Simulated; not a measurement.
# C2Rb2Pd, PBE: a self-consistent calculation at fixed positions

Program: an electronic-structure code (development build), plane waves with its own PAW datasets. The cell is disordered. It was generated, and needn't be a real material.

## Input

Lengths are in Å, energies in eV and positions fractional. Keys for the starting density, mixing and convergence are left out.

```yaml
crystal:
  lattice:
    - [5.656907, 0.469748, 1.197639]
    - [0.196293, 4.704035, -0.262472]
    - [0.719885, -0.444484, 5.209006]
  atoms:
    - { symbol: C, position: [0.730878, 0.788744, 0.51669] }
    - { symbol: C, position: [0.750292, 0.11808, 0.914993] }
    - { symbol: Rb, position: [0.442588, 0.333766, 0.553808] }
    - { symbol: Rb, position: [0.1344, 0.960269, 0.121421] }
    - { symbol: Pd, position: [0.699066, 0.629541, 0.033894] }
kpoints:
  mp_grid: { grid: [4, 4, 4], shift: [0.0, 0.0, 0.5] }
magnetization:
  spin_polarized: false
scf:
  occupations: { method: fermi_dirac }
  lower_state_search: "off"
hamiltonian:
  pseudopotentials: { kind: paw }
  xc: pbe
basis:
  ecutwfc: 420
```

## Result

- Free energy: -14000.4782 eV per cell, -2800.0956 eV per atom (its zero depends on the PAW datasets)
- Energy extrapolated to zero smearing: -14000.4294 eV per cell
- Valence electrons: 44
- k-points at the start of the run: 32
- Spin: not polarised

Electrons near each atom are the smooth valence density's integral over a sphere (radii in Å: C 1.06, Rb 1.40, Pd 1.40). The spheres may overlap, only waves up to 11 Å⁻¹ are summed, and the values aren't ionic charges.

| Atom | Electrons |
|---|---|
| C 1 | 3.10 |
| C 2 | 3.13 |
| Rb 3 | 7.51 |
| Rb 4 | 7.50 |
| Pd 5 | 17.00 |

Long-wave Fourier components of the smooth valence density, as its integral over the cell times exp(-iG·r), in electrons:

| h k l | d, Å | Re | Im |
|---|---|---|---|
| 1 0 0 | 5.402 | -7.19 | 14.4 |
| 0 0 1 | 4.900 | 12.9 | -3.45 |
| 0 1 0 | 4.610 | -4.13 | 7.93 |
| 1 0 1 | 4.495 | 2.70 | 8.20 |
| 1 1 0 | 3.831 | -2.00 | -7.28 |
| 0 1 -1 | 3.708 | -6.90 | 11.8 |
| 1 -1 1 | 3.266 | 1.39 | -7.93 |
| 1 -1 0 | 3.252 | 17.5 | -9.53 |
| 1 1 1 | 3.173 | -6.26 | -15.8 |
| 1 0 -1 | 3.126 | 3.29 | 12.5 |
| 0 1 1 | 3.090 | 2.46 | 8.21 |
| 1 1 -1 | 2.884 | 5.64 | -13.5 |
| 2 0 1 | 2.819 | -16.2 | -9.13 |
| 2 0 0 | 2.701 | -9.84 | -7.83 |

This state isn't known to be the ground state.
